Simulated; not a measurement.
# SbYb, a composed functional: a self-consistent calculation at fixed positions

Program: an electronic-structure code (development build), plane waves with its own PAW datasets. The cell is a known structure type with other elements put in, at an estimated volume. It was generated, and needn't be a real material.

## Input

Lengths are in Å, energies in eV and positions fractional. Keys for the starting density, mixing and convergence are left out.

```yaml
crystal:
  lattice:
    - [0.0, 3.026717, 3.026717]
    - [3.026717, 0.0, 3.026717]
    - [3.026717, 3.026717, 0.0]
  atoms:
    - { symbol: Sb, position: [0.0, 0.0, 0.0] }
    - { symbol: Yb, position: [0.5, 0.5, 0.5] }
kpoints:
  mp_grid: { grid: [5, 5, 5], shift: [0.0, 0.0, 0.0] }
magnetization:
  spin_polarized: false
scf:
  occupations: { method: gaussian, width: 0.0238 }
  lower_state_search: "off"
hamiltonian:
  pseudopotentials: { kind: paw }
  xc: { exchange: slater, correlation: vwn5 }
basis:
  ecutwfc: 420
```

## Result

- Free energy: -19899.6969 eV per cell, -9949.8484 eV per atom (its zero depends on the PAW datasets)
- Energy extrapolated to zero smearing: -19899.6950 eV per cell
- Valence electrons: 39
- k-points at the start of the run: 10
- Spin: not polarised

Electrons near each atom are the smooth valence density's integral over a sphere (radii in Å: Sb 1.40, Yb 1.40). The spheres may overlap, only waves up to 11 Å⁻¹ are summed, and the values aren't ionic charges.

| Atom | Electrons |
|---|---|
| Sb 1 | 13.31 |
| Yb 2 | 22.09 |

Long-wave Fourier components of the smooth valence density, as its integral over the cell times exp(-iG·r), in electrons:

| h k l | d, Å | Re | Im |
|---|---|---|---|
| 0 0 1 | 3.495 | -7.77 | 0.00 |
| 0 1 0 | 3.495 | -7.77 | 0.00 |
| 1 0 0 | 3.495 | -7.77 | 0.00 |
| 1 1 1 | 3.495 | -7.77 | 0.00 |
| 0 1 1 | 3.027 | 25.5 | 0.00 |
| 1 0 1 | 3.027 | 25.5 | 0.00 |
| 1 1 0 | 3.027 | 25.5 | 0.00 |
| 0 1 -1 | 2.140 | 19.0 | 0.00 |
| 1 0 -1 | 2.140 | 19.0 | 0.00 |
| 1 1 2 | 2.140 | 19.0 | 0.00 |
| 1 2 1 | 2.140 | 19.0 | 0.00 |
| 1 -1 0 | 2.140 | 19.0 | 0.00 |
| 2 1 1 | 2.140 | 19.0 | 0.00 |
| 0 1 2 | 1.825 | -5.56 | 0.00 |

This state isn't known to be the ground state.
